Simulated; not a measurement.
# NaF6P, a composed functional: a self-consistent calculation at fixed positions

Program: an electronic-structure code (development build), plane waves with its own PAW datasets. The cell matches entry 1521416 of the Crystallography Open Database, at 0.967 times its volume per atom.

## Input

Lengths are in Å, energies in eV and positions fractional. Keys for the starting density, mixing and convergence are left out.

```yaml
crystal:
  lattice:
    - [0.0, 3.76496859, 3.76496859]
    - [3.76496859, 0.0, 3.76496859]
    - [3.76496859, 3.76496859, 0.0]
  atoms:
    - { symbol: Na, position: [0.5, 0.5, 0.5] }
    - { symbol: F, position: [0.7971, 0.2029, 0.2029] }
    - { symbol: F, position: [0.2029, 0.7971, 0.2029] }
    - { symbol: F, position: [0.2029, 0.7971, 0.7971] }
    - { symbol: F, position: [0.7971, 0.2029, 0.7971] }
    - { symbol: F, position: [0.2029, 0.2029, 0.7971] }
    - { symbol: F, position: [0.7971, 0.7971, 0.2029] }
    - { symbol: P, position: [0.0, 0.0, 0.0] }
kpoints:
  mp_grid: { grid: [4, 4, 4], shift: [0.0, 0.0, 0.0] }
magnetization:
  spin_polarized: false
scf:
  occupations: { method: fermi_dirac }
  lower_state_search: "off"
hamiltonian:
  pseudopotentials: { kind: paw }
  xc: { exchange: { pbe: 0.69, b88: 0.31 }, correlation: lda }
basis:
  ecutwfc: 420
```

## Result

- Free energy: -7182.5704 eV per cell, -897.8213 eV per atom (its zero depends on the PAW datasets)
- Energy extrapolated to zero smearing: -7182.5704 eV per cell
- Valence electrons: 56
- k-points at the start of the run: 8
- Spin: not polarised

Electrons near each atom are the smooth valence density's integral over a sphere (radii in Å: Na 1.40, F 0.96, P 1.39). The spheres may overlap, only waves up to 11 Å⁻¹ are summed, and the values aren't ionic charges.

| Atom | Electrons |
|---|---|
| Na 1 | 8.42 |
| F 2 | 6.96 |
| F 3 | 6.96 |
| F 4 | 6.96 |
| F 5 | 6.96 |
| F 6 | 6.96 |
| F 7 | 6.96 |
| P 8 | 14.12 |

Long-wave Fourier components of the smooth valence density, as its integral over the cell times exp(-iG·r), in electrons:

| h k l | d, Å | Re | Im |
|---|---|---|---|
| 0 0 1 | 4.347 | 6.06 | 0.00 |
| 0 1 0 | 4.347 | 6.06 | 0.00 |
| 1 0 0 | 4.347 | 6.06 | 0.00 |
| 1 1 1 | 4.347 | 6.06 | 0.00 |
| 0 1 1 | 3.765 | 23.4 | 0.00 |
| 1 0 1 | 3.765 | 23.4 | 0.00 |
| 1 1 0 | 3.765 | 23.4 | 0.00 |
| 0 1 -1 | 2.662 | 0.60 | 0.00 |
| 1 0 -1 | 2.662 | 0.60 | 0.00 |
| 1 1 2 | 2.662 | 0.60 | 0.00 |
| 1 2 1 | 2.662 | 0.60 | 0.00 |
| 1 -1 0 | 2.662 | 0.60 | 0.00 |
| 2 1 1 | 2.662 | 0.60 | 0.00 |
| 0 1 2 | 2.270 | -6.93 | 0.00 |

This state isn't known to be the ground state.
